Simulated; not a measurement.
# Au2Rb2Pd6, a composed functional: a self-consistent calculation at fixed positions

Program: an electronic-structure code (development build), plane waves with its own PAW datasets. The cell is a known structure type with other elements put in, at an estimated volume. It was generated, and needn't be a real material.

## Input

Lengths are in Å, energies in eV and positions fractional. Keys for the starting density, mixing and convergence are left out.

```yaml
crystal:
  lattice:
    - [2.73741, 3.219928, 4.791661]
    - [2.73741, -3.219928, 4.791661]
    - [7.08368, 0.0, 0.0]
  atoms:
    - { symbol: Au, position: [0.0, 0.0, 0.0] }
    - { symbol: Au, position: [0.5, 0.5, 0.5] }
    - { symbol: Rb, position: [0.7328, 0.7328, 0.7643] }
    - { symbol: Rb, position: [0.2672, 0.2672, 0.2357] }
    - { symbol: Pd, position: [0.27012, 0.80132, 0.18228] }
    - { symbol: Pd, position: [0.19868, 0.72988, 0.81772] }
    - { symbol: Pd, position: [0.72988, 0.19868, 0.81772] }
    - { symbol: Pd, position: [0.80132, 0.27012, 0.18228] }
    - { symbol: Pd, position: [0.71716, 0.71716, 0.35074] }
    - { symbol: Pd, position: [0.28284, 0.28284, 0.64926] }
kpoints:
  mp_grid: { grid: [2, 2, 2], shift: [0, 0, 0] }
magnetization:
  spin_polarized: false
scf:
  occupations: { method: fermi_dirac, width: 0.1271 }
hamiltonian:
  pseudopotentials: { kind: paw }
  xc: { exchange: pbesol, correlation: pbesol, exx: { coeff: 0.198 } }
basis:
  ecutwfc: 420
```

## Result

The hybrid ran on the mesh above. Its free energy and density were then corrected to a 4×4×3 mesh, by adding the change that a PBEsol run showed between the two meshes.

- Free energy: -74059.5845 eV per cell, -7405.9585 eV per atom (its zero depends on the PAW datasets)
- Valence electrons: 164
- k-points at the start of the run: 6
- Spin: not polarised

Electrons near each atom are the smooth valence density's integral over a sphere (radii in Å: Au 1.40, Rb 1.40, Pd 1.40). The spheres may overlap, only waves up to 11 Å⁻¹ are summed, and the values aren't ionic charges.

| Atom | Electrons |
|---|---|
| Au 1 | 19.35 |
| Au 2 | 18.91 |
| Rb 3 | 7.52 |
| Rb 4 | 7.52 |
| Pd 5 | 17.59 |
| Pd 6 | 17.59 |
| Pd 7 | 17.59 |
| Pd 8 | 17.59 |
| Pd 9 | 17.72 |
| Pd 10 | 17.72 |

Long-wave Fourier components of the smooth valence density, as its integral over the cell times exp(-iG·r), in electrons:

| h k l | d, Å | Re | Im |
|---|---|---|---|
| 0 0 1 | 6.151 | 8.80 | 0.00 |
| 0 1 0 | 5.345 | -1.93 | 0.00 |
| 1 0 0 | 5.345 | -1.93 | 0.00 |
| 1 1 1 | 5.247 | 7.00 | 0.00 |
| 1 1 0 | 4.792 | 45.2 | 0.00 |
| 0 1 1 | 4.735 | 46.8 | 0.00 |
| 1 0 1 | 4.735 | 46.8 | 0.00 |
| 0 1 -1 | 3.575 | 22.1 | 0.00 |
| 1 0 -1 | 3.575 | 22.1 | 0.00 |
| 1 1 2 | 3.493 | 5.46 | 0.00 |
| 1 -1 0 | 3.220 | 10.1 | 0.00 |
| 1 2 1 | 3.194 | 7.57 | 0.00 |
| 2 1 1 | 3.194 | 7.57 | 0.00 |
| 1 1 -1 | 3.106 | 54.9 | 0.00 |

This state isn't known to be the ground state.
